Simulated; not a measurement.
# PtBa2, r2SCAN: a self-consistent calculation at fixed positions

Program: an electronic-structure code (development build), plane waves with its own PAW datasets. The cell is a known structure type with other elements put in, at an estimated volume. It was generated, and needn't be a real material.

## Input

Lengths are in Å, energies in eV and positions fractional. Keys for the starting density, mixing and convergence are left out.

```yaml
crystal:
  lattice:
    - [0.0, 3.815946, 3.815946]
    - [3.815946, 0.0, 3.815946]
    - [3.815946, 3.815946, 0.0]
  atoms:
    - { symbol: Pt, position: [0.0, 0.0, 0.0] }
    - { symbol: Ba, position: [0.25, 0.25, 0.25] }
    - { symbol: Ba, position: [0.75, 0.75, 0.75] }
kpoints:
  mp_grid: { grid: [4, 4, 4], shift: [0.0, 0.0, 0.0] }
magnetization:
  spin_polarized: false
scf:
  occupations: { method: fermi_dirac }
  lower_state_search: "off"
hamiltonian:
  pseudopotentials: { kind: paw }
  xc: r2scan
basis:
  ecutwfc: 500
```

## Result

- Free energy: -24467.7987 eV per cell, -8155.9329 eV per atom (its zero depends on the PAW datasets)
- Energy extrapolated to zero smearing: -24467.7730 eV per cell
- Valence electrons: 38
- k-points at the start of the run: 8
- Spin: not polarised

Electrons near each atom are the smooth valence density's integral over a sphere (radii in Å: Pt 1.40, Ba 1.40). The spheres may overlap, only waves up to 11 Å⁻¹ are summed, and the values aren't ionic charges.

| Atom | Electrons |
|---|---|
| Pt 1 | 16.97 |
| Ba 2 | 7.39 |
| Ba 3 | 7.39 |

Long-wave Fourier components of the smooth valence density, as the integral over the cell of the density times exp(-iG·r), in electrons:

| h k l | d, Å | Re | Im |
|---|---|---|---|
| 1 1 1 | 4.406 | 14.2 | 0.00 |
| 0 1 0 | 4.406 | 14.2 | 0.00 |
| 1 0 0 | 4.406 | 14.2 | 0.00 |
| 0 0 1 | 4.406 | 14.2 | 0.00 |
| 0 1 1 | 3.816 | 3.52 | 0.00 |
| 1 0 1 | 3.816 | 3.52 | 0.00 |
| 1 1 0 | 3.816 | 3.52 | 0.00 |
| 1 1 2 | 2.698 | 15.3 | 0.00 |
| 1 2 1 | 2.698 | 15.3 | 0.00 |
| 1 -1 0 | 2.698 | 15.3 | 0.00 |
| 2 1 1 | 2.698 | 15.3 | 0.00 |
| 0 1 -1 | 2.698 | 15.3 | 0.00 |
| 1 0 -1 | 2.698 | 15.3 | 0.00 |
| 0 2 1 | 2.301 | 7.90 | 0.00 |

This state isn't known to be the ground state.
